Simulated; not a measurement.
# Tl4Pb2Hf2S8, r2SCAN: a self-consistent calculation at fixed positions

Program: an electronic-structure code (development build), plane waves with its own PAW datasets. The cell is disordered. It was generated, and needn't be a real material.

## Input

Lengths are in Å, energies in eV and positions fractional. Keys for the starting density, mixing and convergence are left out.

```yaml
crystal:
  lattice:
    - [6.652066, -0.998683, -1.732835]
    - [-0.255463, 6.655716, -0.766849]
    - [-0.169504, 0.480957, 9.334814]
  atoms:
    - { symbol: Tl, position: [0.902797, 0.851018, 0.574972] }
    - { symbol: Tl, position: [0.362565, 0.316216, 0.598927] }
    - { symbol: Tl, position: [0.612978, 0.466989, 0.928611] }
    - { symbol: Tl, position: [0.312166, 0.863298, 0.449665] }
    - { symbol: Pb, position: [0.82368, 0.836907, 0.166823] }
    - { symbol: Pb, position: [0.304911, 0.671951, 0.051333] }
    - { symbol: Hf, position: [0.621817, 0.998546, 0.799771] }
    - { symbol: Hf, position: [0.551291, 0.499771, 0.347864] }
    - { symbol: S, position: [0.740357, 0.236157, 0.174229] }
    - { symbol: S, position: [0.937419, 0.731149, 0.868503] }
    - { symbol: S, position: [0.189725, 0.126649, 0.807035] }
    - { symbol: S, position: [0.947075, 0.331338, 0.456756] }
    - { symbol: S, position: [0.245198, 0.660859, 0.733196] }
    - { symbol: S, position: [0.999245, 0.289168, 0.019594] }
    - { symbol: S, position: [0.914074, 0.360333, 0.730786] }
    - { symbol: S, position: [0.341317, 0.146377, 0.093818] }
kpoints:
  mp_grid: { grid: [3, 3, 2], shift: [0.5, 0.0, 0.5] }
magnetization:
  spin_polarized: false
scf:
  occupations: { method: fermi_dirac }
  lower_state_search: "off"
hamiltonian:
  pseudopotentials: { kind: paw }
  xc: r2scan
basis:
  ecutwfc: 500
```

## Result

- Free energy: -108382.9734 eV per cell, -6773.9358 eV per atom (its zero depends on the PAW datasets)
- Energy extrapolated to zero smearing: -108382.7974 eV per cell
- Valence electrons: 180
- k-points at the start of the run: 9
- Spin: not polarised

Electrons near each atom are the smooth valence density's integral over a sphere (radii in Å: Tl 1.40, Pb 1.40, Hf 1.40, S 1.32). The spheres may overlap, only waves up to 11 Å⁻¹ are summed, and the values aren't ionic charges.

| Atom | Electrons |
|---|---|
| Tl 1 | 11.22 |
| Tl 2 | 11.27 |
| Tl 3 | 11.32 |
| Tl 4 | 11.21 |
| Pb 5 | 11.91 |
| Pb 6 | 11.92 |
| Hf 7 | 23.49 |
| Hf 8 | 23.52 |
| S 9 | 5.13 |
| S 10 | 5.22 |
| S 11 | 5.14 |
| S 12 | 5.08 |
| S 13 | 5.18 |
| S 14 | 5.10 |
| S 15 | 5.03 |
| S 16 | 5.06 |

Long-wave Fourier components of the smooth valence density, as its integral over the cell times exp(-iG·r), in electrons:

| h k l | d, Å | Re | Im |
|---|---|---|---|
| 0 0 1 | 8.938 | 2.61 | 12.0 |
| 0 1 0 | 6.588 | -4.10 | 9.33 |
| 1 0 0 | 6.578 | -30.7 | 15.1 |
| 1 0 -1 | 6.218 | 1.89 | 4.16 |
| 0 1 -1 | 5.603 | -2.98 | -24.8 |
| 1 -1 0 | 5.124 | 14.4 | 0.83 |
| 0 1 1 | 5.047 | 12.6 | 26.9 |
| 1 -1 -1 | 4.738 | -4.16 | 33.5 |
| 1 0 1 | 4.693 | 1.39 | 13.7 |
| 0 0 2 | 4.469 | -3.62 | 12.5 |
| 1 1 -1 | 4.333 | 12.8 | 33.9 |
| 1 0 -2 | 4.317 | 25.2 | 4.21 |
| 1 1 0 | 4.295 | 15.1 | 13.0 |
| 1 -1 1 | 4.201 | -25.2 | -10.2 |

This state isn't known to be the ground state.
